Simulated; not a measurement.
# O5Tb4Si2, r2SCAN: a self-consistent calculation at fixed positions

Program: an electronic-structure code (development build), plane waves with its own PAW datasets. The cell is a crystal's, with a point defect. It was generated, and needn't be a real material.

## Input

Lengths are in Å, energies in eV and positions fractional. Keys for the starting density, mixing and convergence are left out.

```yaml
crystal:
  lattice:
    - [0.009144, 6.175179, -0.049449]
    - [5.313409, -3.079658, 0.068651]
    - [-0.043879, 0.04285, -5.324717]
  atoms:
    - { symbol: O, position: [0.477781, 0.295032, 0.563036] }
    - { symbol: O, position: [0.520427, 0.724202, 0.062836] }
    - { symbol: O, position: [0.809503, 0.271207, 0.04857] }
    - { symbol: O, position: [0.064177, 0.983988, 0.134516] }
    - { symbol: O, position: [0.887118, 0.009043, 0.641558] }
    - { symbol: Tb, position: [0.474366, 0.313196, 0.006801] }
    - { symbol: Tb, position: [0.51414, 0.685928, 0.517583] }
    - { symbol: Tb, position: [0.167156, 0.681693, 0.983425] }
    - { symbol: Tb, position: [0.849637, 0.340957, 0.517047] }
    - { symbol: Si, position: [0.152767, 0.973595, 0.451767] }
    - { symbol: Si, position: [0.829342, 0.977528, 0.958101] }
kpoints:
  mp_grid: { grid: [4, 4, 4], shift: [0.0, 0.5, 0.0] }
magnetization:
  spin_polarized: false
scf:
  occupations: { method: fermi_dirac }
hamiltonian:
  pseudopotentials: { kind: paw }
  xc: r2scan
basis:
  ecutwfc: 500
```

## Result

- Free energy: -43933.5737 eV per cell, -3993.9612 eV per atom (its zero depends on the PAW datasets)
- Energy extrapolated to zero smearing: -43933.3215 eV per cell
- Valence electrons: 114
- k-points at the start of the run: 32
- Spin: not polarised

Electrons near each atom are the smooth valence density's integral over a sphere (radii in Å: O 0.95, Tb 1.40, Si 1.40). The spheres may overlap, only waves up to 11 Å⁻¹ are summed, and the values aren't ionic charges.

| Atom | Electrons |
|---|---|
| O 1 | 5.72 |
| O 2 | 5.78 |
| O 3 | 5.73 |
| O 4 | 5.89 |
| O 5 | 5.87 |
| Tb 6 | 17.00 |
| Tb 7 | 17.00 |
| Tb 8 | 17.09 |
| Tb 9 | 17.00 |
| Si 10 | 3.71 |
| Si 11 | 5.03 |

Long-wave Fourier components of the smooth valence density, as its integral over the cell times exp(-iG·r), in electrons:

| h k l | d, Å | Re | Im |
|---|---|---|---|
| 1 0 0 | 5.347 | -11.2 | 4.36 |
| 1 -1 0 | 5.332 | -6.02 | 2.18 |
| 0 0 1 | 5.324 | 5.30 | 2.92 |
| 0 1 0 | 5.317 | -14.8 | -3.04 |
| 1 -1 1 | 3.810 | -6.53 | -17.8 |
| 0 1 -1 | 3.794 | 0.89 | 5.08 |
| 1 0 1 | 3.783 | -2.04 | -21.3 |
| 1 0 -1 | 3.762 | 4.13 | -20.4 |
| 0 1 1 | 3.732 | 2.62 | 1.60 |
| 1 -1 -1 | 3.726 | -0.32 | -15.4 |
| 2 -1 0 | 3.087 | -33.3 | -3.37 |
| 1 1 0 | 3.079 | 31.4 | -1.69 |
| 1 -2 0 | 3.070 | 38.5 | -1.86 |
| 2 -1 1 | 2.689 | -9.38 | 17.3 |

This state isn't known to be the ground state.
